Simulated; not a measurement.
# Li2CaF8Hf, PBEsol: a self-consistent calculation at fixed positions

Program: an electronic-structure code (development build), plane waves with its own PAW datasets. The cell is strained, with displaced atoms. It was generated, and needn't be a real material.

## Input

Lengths are in Å, energies in eV and positions fractional. Keys for the starting density, mixing and convergence are left out.

```yaml
crystal:
  lattice:
    - [-0.068185, 5.335262, -0.030266]
    - [5.263369, -0.068185, -0.02238]
    - [2.620655, 2.664729, -5.384362]
  atoms:
    - { symbol: Li, position: [0.492288, 0.493636, 0.023769] }
    - { symbol: Ca, position: [0.968389, 0.959598, 0.021622] }
    - { symbol: F, position: [0.556009, 0.696695, 0.189124] }
    - { symbol: F, position: [0.294788, 0.724998, 0.830946] }
    - { symbol: F, position: [0.258041, 0.1072, 0.173494] }
    - { symbol: F, position: [0.871252, 0.437511, 0.820998] }
    - { symbol: F, position: [0.997155, 0.607804, 0.374855] }
    - { symbol: F, position: [0.400046, 0.377955, 0.637553] }
    - { symbol: F, position: [0.622231, 0.006291, 0.34225] }
    - { symbol: F, position: [0.974494, 0.003752, 0.63497] }
    - { symbol: Hf, position: [0.252908, 0.758681, 0.504962] }
    - { symbol: Li, position: [0.7512, 0.223435, 0.522888] }
kpoints:
  mp_grid: { grid: [4, 4, 4], shift: [0.0, 0.5, 0.5] }
magnetization:
  spin_polarized: false
scf:
  occupations: { method: gaussian, width: 0.0855 }
  lower_state_search: "off"
hamiltonian:
  pseudopotentials: { kind: paw }
  xc: pbesol
basis:
  ecutwfc: 420
```

## Result

- Free energy: -24221.0571 eV per cell, -2018.4214 eV per atom (its zero depends on the PAW datasets)
- Energy extrapolated to zero smearing: -24221.0571 eV per cell
- Valence electrons: 98
- k-points at the start of the run: 32
- Spin: not polarised

Electrons near each atom are the smooth valence density's integral over a sphere (radii in Å: Li 1.40, Ca 1.40, F 0.96, Hf 1.40). The spheres may overlap, only waves up to 11 Å⁻¹ are summed, and the values aren't ionic charges.

| Atom | Electrons |
|---|---|
| Li 1 | 3.23 |
| Ca 2 | 8.51 |
| F 3 | 6.75 |
| F 4 | 6.71 |
| F 5 | 6.71 |
| F 6 | 6.70 |
| F 7 | 6.72 |
| F 8 | 6.70 |
| F 9 | 6.78 |
| F 10 | 6.73 |
| Hf 11 | 24.11 |
| Li 12 | 3.18 |

Long-wave Fourier components of the smooth valence density, as its integral over the cell times exp(-iG·r), in electrons:

| h k l | d, Å | Re | Im |
|---|---|---|---|
| 0 0 1 | 5.358 | -19.6 | -0.82 |
| 1 0 1 | 4.797 | 5.17 | 24.4 |
| 1 0 0 | 4.753 | 3.93 | -21.6 |
| 0 1 1 | 4.740 | 5.52 | -24.4 |
| 0 1 0 | 4.707 | 5.55 | 25.9 |
| 1 -1 0 | 3.795 | -13.7 | -0.44 |
| 1 1 1 | 3.698 | -14.7 | 6.42 |
| 1 -1 1 | 3.100 | 23.5 | -2.23 |
| 1 -1 -1 | 3.094 | 22.8 | 2.28 |
| 1 1 2 | 3.064 | 24.3 | -2.62 |
| 1 1 0 | 3.024 | 24.0 | -0.33 |
| 1 0 2 | 2.984 | -0.86 | -7.99 |
| 0 1 2 | 2.967 | -3.49 | 5.18 |
| 1 0 -1 | 2.952 | -3.02 | 6.20 |

This state isn't known to be the ground state.
